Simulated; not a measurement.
# S8PbMo5, a composed functional: a self-consistent calculation at fixed positions

Program: an electronic-structure code (development build), plane waves with its own PAW datasets. The cell is a crystal's, with a point defect. It was generated, and needn't be a real material.

## Input

Lengths are in Å, energies in eV and positions fractional. Keys for the starting density, mixing and convergence are left out.

```yaml
crystal:
  lattice:
    - [4.521099, 2.650225, 3.680955]
    - [-4.573967, 2.726043, 3.691921]
    - [0.039227, -5.398538, 3.701934]
  atoms:
    - { symbol: S, position: [0.245528, 0.233627, 0.242315] }
    - { symbol: S, position: [0.735556, 0.749656, 0.754687] }
    - { symbol: S, position: [0.380813, 0.119698, 0.732435] }
    - { symbol: S, position: [0.738361, 0.387029, 0.109019] }
    - { symbol: S, position: [0.117396, 0.743685, 0.379533] }
    - { symbol: S, position: [0.634327, 0.882449, 0.250014] }
    - { symbol: S, position: [0.278068, 0.631122, 0.874504] }
    - { symbol: S, position: [0.867245, 0.274983, 0.61947] }
    - { symbol: Pb, position: [0.007802, 0.001619, 0.00067] }
    - { symbol: Mo, position: [0.241827, 0.404693, 0.561336] }
    - { symbol: Mo, position: [0.564009, 0.2399, 0.428183] }
    - { symbol: Mo, position: [0.405057, 0.582948, 0.235526] }
    - { symbol: Mo, position: [0.443396, 0.772599, 0.587924] }
    - { symbol: Mo, position: [0.597734, 0.409747, 0.779567] }
kpoints:
  mp_grid: { grid: [3, 3, 3], shift: [0.5, 0.5, 0.5] }
magnetization:
  spin_polarized: false
scf:
  occupations: { method: fermi_dirac }
  lower_state_search: "off"
hamiltonian:
  pseudopotentials: { kind: paw }
  xc: { exchange: { slater: 0.26, rpbe: 0.74 }, correlation: pbesol }
basis:
  ecutwfc: 420
```

## Result

- Free energy: -43629.4706 eV per cell, -3116.3908 eV per atom (its zero depends on the PAW datasets)
- Energy extrapolated to zero smearing: -43629.3692 eV per cell
- Valence electrons: 132
- k-points at the start of the run: 14
- Spin: not polarised

Electrons near each atom are the smooth valence density's integral over a sphere (radii in Å: S 1.32, Pb 1.40, Mo 1.40). The spheres may overlap, only waves up to 11 Å⁻¹ are summed, and the values aren't ionic charges.

| Atom | Electrons |
|---|---|
| S 1 | 5.62 |
| S 2 | 5.58 |
| S 3 | 5.67 |
| S 4 | 5.39 |
| S 5 | 5.42 |
| S 6 | 5.31 |
| S 7 | 5.53 |
| S 8 | 5.64 |
| Pb 9 | 11.87 |
| Mo 10 | 13.12 |
| Mo 11 | 13.07 |
| Mo 12 | 12.90 |
| Mo 13 | 13.07 |
| Mo 14 | 13.21 |

Long-wave Fourier components of the smooth valence density, as its integral over the cell times exp(-iG·r), in electrons:

| h k l | d, Å | Re | Im |
|---|---|---|---|
| 0 0 1 | 6.543 | -17.4 | 5.71 |
| 0 1 0 | 6.477 | -16.8 | -7.02 |
| 1 0 0 | 6.404 | -31.3 | -11.2 |
| 0 1 -1 | 4.671 | 7.93 | 9.12 |
| 1 0 -1 | 4.604 | 25.0 | 11.7 |
| 1 1 0 | 4.560 | 25.7 | 6.61 |
| 1 0 1 | 4.550 | 14.7 | 7.75 |
| 1 -1 0 | 4.547 | 11.3 | 7.49 |
| 0 1 1 | 4.538 | 11.9 | 2.34 |
| 1 1 -1 | 3.793 | 5.06 | -6.35 |
| 1 -1 1 | 3.755 | 19.4 | -7.52 |
| 1 -1 -1 | 3.713 | 8.35 | -7.37 |
| 1 1 1 | 3.692 | 20.6 | -10.2 |
| 0 0 2 | 3.271 | -3.84 | -5.99 |

This state isn't known to be the ground state.
